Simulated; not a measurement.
# CoFe, PBEsol: a self-consistent calculation at fixed positions

Program: an electronic-structure code (development build), plane waves with its own PAW datasets. The cell is a known structure type with other elements put in, at an estimated volume. It was generated, and needn't be a real material.

## Input

Lengths are in Å, energies in eV and positions fractional. Keys for the starting density, mixing and convergence are left out.

```yaml
crystal:
  lattice:
    - [2.84064798, 0.0, 0.0]
    - [0.0, 2.84064798, 0.0]
    - [0.0, 0.0, 2.84064798]
  atoms:
    - { symbol: Co, position: [0.0, 0.0, 0.0], spin: 1.82, spin_axis: [0.29335, 0.74819, 0.59511] }
    - { symbol: Fe, position: [0.5, 0.5, 0.5], spin: 2.42, spin_axis: [0.51766, 0.83703, -0.17723] }
kpoints:
  mp_grid: { grid: [6, 6, 6], shift: [0.5, 0.5, 0.5] }
magnetization:
  noncollinear: true
  spin_orbit: false
scf:
  occupations: { method: fermi_dirac, width: 0.1152 }
hamiltonian:
  pseudopotentials: { kind: paw }
  xc: pbesol
basis:
  ecutwfc: 420
```

## Result

The moments were held by a constraint that the input above leaves out: spin_locking {"lock_directions": true}.

- Free energy: -9541.6927 eV per cell, -4770.8463 eV per atom (its zero depends on the PAW datasets)
- Energy extrapolated to zero smearing: -9541.6486 eV per cell
- Valence electrons: 33
- k-points at the start of the run: 10
- Spin: spinor wavefunctions
- Total spin moment of the cell: about (1.9, 3.5, 0.5) μB

Electrons near each atom are the smooth valence density's integral over a sphere (radii in Å: Co 1.39, Fe 1.40). The spheres may overlap, only waves up to 11 Å⁻¹ are summed, and the values aren't ionic charges. The spin moments are the program's own, under a smooth weight round each atom that overlaps its neighbours', so an atom can show some of a neighbour's spin and they needn't add up to the total.

| Atom | Electrons | Spin moment (x, y, z), μB |
|---|---|---|
| Co 1 | 16.87 | 0.51, 1.26, 0.94 |
| Fe 2 | 15.91 | 1.34, 2.17, -0.45 |

Long-wave Fourier components of the smooth valence density, as its integral over the cell times exp(-iG·r), in electrons:

| h k l | d, Å | Re | Im |
|---|---|---|---|
| 0 0 1 | 2.841 | 1.18 | 0.00 |
| 0 1 0 | 2.841 | 1.18 | 0.00 |
| 1 0 0 | 2.841 | 1.18 | 0.00 |
| 0 1 1 | 2.009 | 17.9 | 0.00 |
| 0 1 -1 | 2.009 | 17.9 | 0.00 |
| 1 0 1 | 2.009 | 17.9 | 0.00 |
| 1 0 -1 | 2.009 | 17.9 | 0.00 |
| 1 1 0 | 2.009 | 17.9 | 0.00 |
| 1 -1 0 | 2.009 | 17.9 | 0.00 |
| 1 1 1 | 1.640 | 1.14 | 0.00 |
| 1 1 -1 | 1.640 | 1.14 | 0.00 |
| 1 -1 1 | 1.640 | 1.14 | 0.00 |
| 1 -1 -1 | 1.640 | 1.14 | 0.00 |
| 0 0 2 | 1.420 | 12.0 | 0.00 |
